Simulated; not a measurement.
# Li2Rb4P2F8, r2SCAN: a self-consistent calculation at fixed positions

Program: an electronic-structure code (development build), plane waves with its own PAW datasets. The cell is a known structure type with other elements put in, then strained and with its atoms displaced. It was generated, and needn't be a real material.

## Input

Lengths are in Å, energies in eV and positions fractional. Keys for the starting density, mixing and convergence are left out.

```yaml
crystal:
  lattice:
    - [5.704288, 0.094766, 0.081168]
    - [2.75651, -5.790491, 0.040843]
    - [-0.111765, 0.000354, -8.326638]
  atoms:
    - { symbol: Li, position: [0.734509, 0.576854, 0.974798] }
    - { symbol: Li, position: [0.294209, 0.424244, 0.485735] }
    - { symbol: Rb, position: [0.114163, 0.787773, 0.196309] }
    - { symbol: Rb, position: [0.89568, 0.221721, 0.701948] }
    - { symbol: Rb, position: [0.428474, 0.123526, 0.070916] }
    - { symbol: Rb, position: [0.547716, 0.877542, 0.563687] }
    - { symbol: P, position: [0.191631, 0.617452, 0.762713] }
    - { symbol: P, position: [0.812818, 0.391711, 0.262031] }
    - { symbol: F, position: [0.134574, 0.72302, 0.573677] }
    - { symbol: F, position: [0.85944, 0.265219, 0.075124] }
    - { symbol: F, position: [0.334867, 0.332844, 0.735877] }
    - { symbol: F, position: [0.684594, 0.646717, 0.233303] }
    - { symbol: F, position: [0.392206, 0.687526, 0.876508] }
    - { symbol: F, position: [0.609193, 0.32475, 0.362656] }
    - { symbol: F, position: [0.923467, 0.667866, 0.859553] }
    - { symbol: F, position: [0.068032, 0.325024, 0.361738] }
kpoints:
  mp_grid: { grid: [4, 3, 2], shift: [0.0, 0.0, 0.5] }
magnetization:
  spin_polarized: false
scf:
  occupations: { method: fermi_dirac, width: 0.0878 }
  lower_state_search: "off"
hamiltonian:
  pseudopotentials: { kind: paw }
  xc: r2scan
basis:
  ecutwfc: 500
```

## Result

- Free energy: -21511.2256 eV per cell, -1344.4516 eV per atom (its zero depends on the PAW datasets)
- Energy extrapolated to zero smearing: -21511.1497 eV per cell
- Valence electrons: 108
- k-points at the start of the run: 12
- Spin: not polarised

Electrons near each atom are the smooth valence density's integral over a sphere (radii in Å: Li 1.40, Rb 1.40, P 1.39, F 0.96). The spheres may overlap, only waves up to 11 Å⁻¹ are summed, and the values aren't ionic charges.

| Atom | Electrons |
|---|---|
| Li 1 | 3.77 |
| Li 2 | 3.44 |
| Rb 3 | 7.51 |
| Rb 4 | 7.51 |
| Rb 5 | 7.50 |
| Rb 6 | 7.50 |
| P 7 | 7.65 |
| P 8 | 9.09 |
| F 9 | 6.84 |
| F 10 | 6.82 |
| F 11 | 6.82 |
| F 12 | 6.93 |
| F 13 | 6.84 |
| F 14 | 6.84 |
| F 15 | 6.86 |
| F 16 | 6.90 |

Long-wave Fourier components of the smooth valence density, as its integral over the cell times exp(-iG·r), in electrons:

| h k l | d, Å | Re | Im |
|---|---|---|---|
| 0 0 1 | 8.324 | 0.57 | -0.36 |
| 0 1 0 | 5.835 | -17.6 | -0.41 |
| 1 0 0 | 5.190 | 3.76 | -0.36 |
| 1 1 0 | 5.057 | 2.40 | -1.89 |
| 0 1 -1 | 4.780 | 8.91 | 2.84 |
| 0 1 1 | 4.777 | -8.21 | 3.13 |
| 1 0 -1 | 4.454 | -12.2 | 5.25 |
| 1 1 -1 | 4.370 | 12.4 | -4.60 |
| 1 0 1 | 4.356 | 12.9 | 4.96 |
| 1 1 1 | 4.275 | -12.2 | -6.54 |
| 0 0 2 | 4.162 | -10.5 | -1.72 |
| 0 1 -2 | 3.390 | 9.38 | 16.5 |
| 0 1 2 | 3.387 | 8.63 | -13.2 |
| 1 0 -2 | 3.287 | -4.41 | 0.38 |

This state isn't known to be the ground state.
